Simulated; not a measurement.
# CaGa2, r2SCAN: a self-consistent calculation at fixed positions

Program: an electronic-structure code (development build), plane waves with its own PAW datasets. The cell is a known structure type with other elements put in, then strained and with its atoms displaced. It was generated, and needn't be a real material.

## Input

Lengths are in Å, energies in eV and positions fractional. Keys for the starting density, mixing and convergence are left out.

```yaml
crystal:
  lattice:
    - [-0.01274, 2.936635, 2.974387]
    - [2.978452, -0.017678, 2.979325]
    - [2.975758, 2.93888, -0.014985]
  atoms:
    - { symbol: Ca, position: [0.000121, 0.015006, 0.984792] }
    - { symbol: Ga, position: [0.259, 0.231888, 0.271192] }
    - { symbol: Ga, position: [0.727376, 0.76556, 0.770082] }
kpoints:
  mp_grid: { grid: [5, 5, 5], shift: [0.5, 0.5, 0.0] }
magnetization:
  spin_polarized: false
scf:
  occupations: { method: fermi_dirac }
  lower_state_search: "off"
hamiltonian:
  pseudopotentials: { kind: paw }
  xc: r2scan
basis:
  ecutwfc: 500
```

## Result

- Free energy: -9399.8595 eV per cell, -3133.2865 eV per atom (its zero depends on the PAW datasets)
- Energy extrapolated to zero smearing: -9399.8295 eV per cell
- Valence electrons: 36
- k-points at the start of the run: 63
- Spin: not polarised

Electrons near each atom are the smooth valence density's integral over a sphere (radii in Å: Ca 1.40, Ga 1.40). The spheres may overlap, only waves up to 11 Å⁻¹ are summed, and the values aren't ionic charges.

| Atom | Electrons |
|---|---|
| Ca 1 | 9.24 |
| Ga 2 | 12.29 |
| Ga 3 | 12.28 |

Long-wave Fourier components of the smooth valence density, as its integral over the cell times exp(-iG·r), in electrons:

| h k l | d, Å | Re | Im |
|---|---|---|---|
| 0 1 0 | 3.441 | 8.32 | -0.58 |
| 0 0 1 | 3.437 | 6.16 | 0.61 |
| 1 0 0 | 3.433 | 4.31 | -0.09 |
| 1 1 1 | 3.413 | 6.17 | 0.01 |
| 1 1 0 | 2.984 | -12.5 | -1.46 |
| 0 1 1 | 2.983 | -12.2 | 2.20 |
| 1 0 1 | 2.946 | -12.3 | 2.09 |
| 1 0 -1 | 2.114 | 18.0 | 2.11 |
| 1 2 1 | 2.106 | 18.1 | -1.37 |
| 0 1 -1 | 2.104 | 17.9 | 1.24 |
| 1 -1 0 | 2.102 | 17.9 | 0.85 |
| 1 1 2 | 2.091 | 17.8 | -2.61 |
| 2 1 1 | 2.090 | 18.0 | -0.52 |
| 1 1 -1 | 1.802 | 3.09 | -0.54 |

This state isn't known to be the ground state.
